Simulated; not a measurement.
# LuS2Cs, HSE06: a self-consistent calculation at fixed positions

Program: an electronic-structure code (development build), plane waves with its own PAW datasets. The cell is a known structure type with other elements put in, at an estimated volume. It was generated, and needn't be a real material.

## Input

Lengths are in Å, energies in eV and positions fractional. Keys for the starting density, mixing and convergence are left out.

```yaml
crystal:
  lattice:
    - [1.995856, 3.456916, 0.0]
    - [-1.995856, 3.456916, 0.0]
    - [0.0, -2.304611, 7.614027]
  atoms:
    - { symbol: Lu, position: [0.5, 0.5, 0.5] }
    - { symbol: S, position: [0.2303, 0.2303, 0.6909] }
    - { symbol: S, position: [0.7697, 0.7697, 0.3091] }
    - { symbol: Cs, position: [0.0, 0.0, 0.0] }
kpoints:
  mp_grid: { grid: [3, 3, 1], shift: [0, 0, 0] }
magnetization:
  spin_polarized: false
scf:
  occupations: { method: fermi_dirac }
hamiltonian:
  pseudopotentials: { kind: paw }
  xc: hse06
basis:
  ecutwfc: 420
```

## Result

The hybrid ran on the mesh above. Its free energy and density were then corrected to a 5×5×3 mesh, by adding the change that a PBE run showed between the two meshes.

- Free energy: -22220.7074 eV per cell, -5555.1769 eV per atom (its zero depends on the PAW datasets)
- Valence electrons: 46
- k-points at the start of the run: 4
- Spin: not polarised

Electrons near each atom are the smooth valence density's integral over a sphere (radii in Å: Lu 1.40, S 1.32, Cs 1.40). The spheres may overlap, only waves up to 11 Å⁻¹ are summed, and the values aren't ionic charges.

| Atom | Electrons |
|---|---|
| Lu 1 | 22.76 |
| S 2 | 5.45 |
| S 3 | 5.45 |
| Cs 4 | 6.75 |

Long-wave Fourier components of the smooth valence density, as its integral over the cell times exp(-iG·r), in electrons:

| h k l | d, Å | Re | Im |
|---|---|---|---|
| 0 0 1 | 7.614 | -19.7 | 0.00 |
| 0 0 2 | 3.807 | 18.1 | 0.00 |
| 0 1 0 | 3.418 | -13.7 | 0.00 |
| 1 0 0 | 3.418 | -13.7 | 0.00 |
| 1 1 -1 | 3.418 | -13.7 | 0.00 |
| 0 1 -1 | 3.309 | 15.5 | 0.00 |
| 1 0 -1 | 3.309 | 15.5 | 0.00 |
| 1 1 0 | 3.309 | 15.5 | 0.00 |
| 0 1 1 | 2.957 | 24.6 | 0.00 |
| 1 0 1 | 2.957 | 24.6 | 0.00 |
| 1 1 -2 | 2.957 | 24.6 | 0.00 |
| 1 1 1 | 2.757 | -11.2 | 0.00 |
| 0 1 -2 | 2.757 | -11.2 | 0.00 |
| 1 0 -2 | 2.757 | -11.2 | 0.00 |

This state isn't known to be the ground state.
